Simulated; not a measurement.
# RhLiO2, r2SCANh: a self-consistent calculation at fixed positions

Program: an electronic-structure code (development build), plane waves with its own PAW datasets. The cell is strained, with displaced atoms. It was generated, and needn't be a real material.

## Input

Lengths are in Å, energies in eV and positions fractional. Keys for the starting density, mixing and convergence are left out.

```yaml
crystal:
  lattice:
    - [2.957638, -0.01175, 0.011365]
    - [-1.488995, 2.590906, -0.00618]
    - [-1.464272, 0.866645, 4.710405]
  atoms:
    - { symbol: Rh, position: [0.958442, 0.997771, 0.010865] }
    - { symbol: Li, position: [0.529191, 0.486302, 0.514307] }
    - { symbol: O, position: [0.215198, 0.726217, 0.768141] }
    - { symbol: O, position: [0.703524, 0.216457, 0.235526] }
kpoints:
  mp_grid: { grid: [4, 4, 2], shift: [0, 0, 0] }
magnetization:
  spin_polarized: false
scf:
  occupations: { method: gaussian, width: 0.062 }
hamiltonian:
  pseudopotentials: { kind: paw }
  xc: r2scanh
basis:
  ecutwfc: 500
```

## Result

The hybrid ran on the mesh above. Its free energy and density were then corrected to a 7×7×4 mesh, by adding the change that an r2SCAN run showed between the two meshes.

- Free energy: -7757.0149 eV per cell, -1939.2537 eV per atom (its zero depends on the PAW datasets)
- Valence electrons: 32
- k-points at the start of the run: 20
- Spin: not polarised

Electrons near each atom are the smooth valence density's integral over a sphere (radii in Å: Rh 1.40, Li 1.40, O 0.95). The spheres may overlap, only waves up to 11 Å⁻¹ are summed, and the values aren't ionic charges.

| Atom | Electrons |
|---|---|
| Rh 1 | 16.85 |
| Li 2 | 3.38 |
| O 3 | 5.76 |
| O 4 | 5.79 |

Long-wave Fourier components of the smooth valence density, as the integral over the cell of the density times exp(-iG·r), in electrons:

| h k l | d, Å | Re | Im |
|---|---|---|---|
| 0 0 1 | 4.716 | 12.5 | -0.72 |
| 0 1 0 | 2.543 | 7.68 | 0.05 |
| 1 -1 -1 | 2.531 | 6.23 | 3.05 |
| 1 0 0 | 2.520 | 6.82 | 2.59 |
| 0 1 1 | 2.428 | 2.90 | -1.76 |
| 1 -1 0 | 2.426 | 2.44 | 1.10 |
| 1 0 -1 | 2.401 | 2.52 | 0.63 |
| 0 0 2 | 2.358 | 2.72 | -1.28 |
| 0 1 -1 | 2.087 | 14.9 | 2.06 |
| 1 0 1 | 2.079 | 14.5 | 2.46 |
| 1 -1 -2 | 2.075 | 14.3 | 3.13 |
| 1 -1 1 | 1.911 | 4.26 | 1.60 |
| 0 1 2 | 1.908 | 3.50 | -0.82 |
| 1 0 -2 | 1.892 | 3.38 | 2.15 |

This state isn't known to be the ground state.
